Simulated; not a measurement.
# YO2Ru3, PBEsol: a self-consistent calculation at fixed positions

Program: an electronic-structure code (development build), plane waves with its own PAW datasets. The cell is a known structure type with other elements put in, at an estimated volume. It was generated, and needn't be a real material.

## Input

Lengths are in Å, energies in eV and positions fractional. Keys for the starting density, mixing and convergence are left out.

```yaml
crystal:
  lattice:
    - [5.479212, 0.0, 0.0]
    - [-2.739606, 4.745142, 0.0]
    - [0.0, 0.0, 3.027012]
  atoms:
    - { symbol: "Y", position: [0.0, 0.0, 0.0] }
    - { symbol: O, position: [0.3333, 0.6667, 0.0] }
    - { symbol: O, position: [0.6666, 0.3333, 0.0] }
    - { symbol: Ru, position: [0.5, 0.0, 0.5] }
    - { symbol: Ru, position: [0.5, 0.5, 0.5] }
    - { symbol: Ru, position: [0.0, 0.5, 0.5] }
kpoints:
  mp_grid: { grid: [4, 4, 6], shift: [0.0, 0.0, 0.5] }
magnetization:
  spin_polarized: false
scf:
  occupations: { method: fermi_dirac }
  lower_state_search: "off"
hamiltonian:
  pseudopotentials: { kind: paw }
  xc: pbesol
total_charge: 1
basis:
  ecutwfc: 420
```

## Result

- Free energy: -22379.8483 eV per cell, -3729.9747 eV per atom (its zero depends on the PAW datasets)
- Energy extrapolated to zero smearing: -22379.7570 eV per cell
- Valence electrons: 70
- k-points at the start of the run: 21
- Spin: not polarised

Electrons near each atom are the smooth valence density's integral over a sphere (radii in Å: Y 1.40, O 0.95, Ru 1.40). The spheres may overlap, only waves up to 11 Å⁻¹ are summed, and the values aren't ionic charges.

| Atom | Electrons |
|---|---|
| Y 1 | 8.86 |
| O 2 | 5.59 |
| O 3 | 5.59 |
| Ru 4 | 15.13 |
| Ru 5 | 15.13 |
| Ru 6 | 15.13 |

Long-wave Fourier components of the smooth valence density, as its integral over the cell times exp(-iG·r), in electrons:

| h k l | d, Å | Re | Im |
|---|---|---|---|
| 0 1 0 | 4.745 | -10.2 | 0.00 |
| 1 0 0 | 4.745 | -10.2 | 0.00 |
| 1 -1 0 | 4.745 | -10.2 | 0.00 |
| 0 0 1 | 3.027 | -15.4 | 0.00 |
| 1 1 0 | 2.740 | 3.71 | 0.00 |
| 1 -2 0 | 2.740 | 3.71 | 0.00 |
| 2 -1 0 | 2.740 | 3.71 | 0.01 |
| 0 1 1 | 2.552 | 8.53 | 0.00 |
| 0 1 -1 | 2.552 | 8.53 | 0.00 |
| 1 0 1 | 2.552 | 8.53 | 0.00 |
| 1 0 -1 | 2.552 | 8.53 | 0.00 |
| 1 -1 1 | 2.552 | 8.53 | 0.00 |
| 1 -1 -1 | 2.552 | 8.53 | 0.00 |
| 0 2 0 | 2.373 | 22.4 | 0.00 |

This state isn't known to be the ground state.
